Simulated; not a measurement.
# S6B2Tl2, r2SCAN with spin-orbit coupling: a self-consistent calculation at fixed positions

Program: an electronic-structure code (development build), plane waves with its own PAW datasets. The cell is a known structure type with other elements put in, at an estimated volume. It was generated, and needn't be a real material.

## Input

Lengths are in Å, energies in eV and positions fractional. Keys for the starting density, mixing and convergence are left out.

```yaml
crystal:
  lattice:
    - [-2.703975, 0.0, 6.107631]
    - [5.857785, 0.0, 0.0]
    - [1.576905, 5.751672, 3.053816]
  atoms:
    - { symbol: S, position: [0.07831, 0.09689, 0.86722] }
    - { symbol: S, position: [0.94553, 0.46411, 0.13278] }
    - { symbol: B, position: [0.7241, 0.8051, 0.0478] }
    - { symbol: B, position: [0.7719, 0.3529, 0.9522] }
    - { symbol: S, position: [0.51661, 0.96001, 0.10538] }
    - { symbol: S, position: [0.62199, 0.56539, 0.89462] }
    - { symbol: S, position: [0.69343, 0.57983, 0.33474] }
    - { symbol: S, position: [0.02817, 0.41457, 0.66526] }
    - { symbol: Tl, position: [0.11348, 0.0855, 0.35108] }
    - { symbol: Tl, position: [0.46456, 0.93658, 0.64892] }
kpoints:
  mp_grid: { grid: [4, 4, 3], shift: [0.0, 0.5, 0.5] }
magnetization:
  noncollinear: true
  spin_orbit: true
scf:
  occupations: { method: cold, width: 0.0404 }
hamiltonian:
  pseudopotentials: { kind: paw_fr }
  xc: r2scan
basis:
  ecutwfc: 500
```

## Result

- Free energy: -28601.3466 eV per cell, -2860.1347 eV per atom (its zero depends on the PAW datasets)
- Energy extrapolated to zero smearing: -28601.3466 eV per cell
- Valence electrons: 68
- k-points at the start of the run: 24
- Spin: spinor wavefunctions, with every site's spin moment under 0.01 μB

Electrons near each atom are the smooth valence density's integral over a sphere (radii in Å: S 1.32, B 1.15, Tl 1.40). The spheres may overlap, only waves up to 11 Å⁻¹ are summed, and the values aren't ionic charges.

| Atom | Electrons |
|---|---|
| S 1 | 5.35 |
| S 2 | 5.35 |
| B 3 | 3.12 |
| B 4 | 3.12 |
| S 5 | 5.53 |
| S 6 | 5.53 |
| S 7 | 5.36 |
| S 8 | 5.36 |
| Tl 9 | 11.16 |
| Tl 10 | 11.16 |

Long-wave Fourier components of the smooth valence density, as the integral over the cell of the density times exp(-iG·r), in electrons:

| h k l | d, Å | Re | Im |
|---|---|---|---|
| 0 0 1 | 5.752 | 1.01 | 0.00 |
| 1 0 0 | 5.394 | 1.00 | 2.01 |
| 1 0 1 | 5.394 | 0.99 | 2.01 |
| 0 1 0 | 4.856 | 9.13 | -1.65 |
| 0 1 1 | 4.856 | -9.13 | 1.65 |
| 1 -1 1 | 3.859 | -4.97 | -9.72 |
| 1 -1 -1 | 3.859 | 4.97 | 9.72 |
| 1 0 2 | 3.248 | -1.31 | 13.6 |
| 1 0 -1 | 3.248 | -1.31 | 13.6 |
| 2 -1 0 | 3.160 | 12.1 | -1.59 |
| 2 -1 1 | 3.160 | -12.1 | 1.59 |
| 0 1 2 | 3.118 | 3.93 | -0.35 |
| 0 1 -1 | 3.118 | -3.93 | 0.35 |
| 2 0 1 | 3.054 | -7.31 | 6.75 |

This state isn't known to be the ground state.
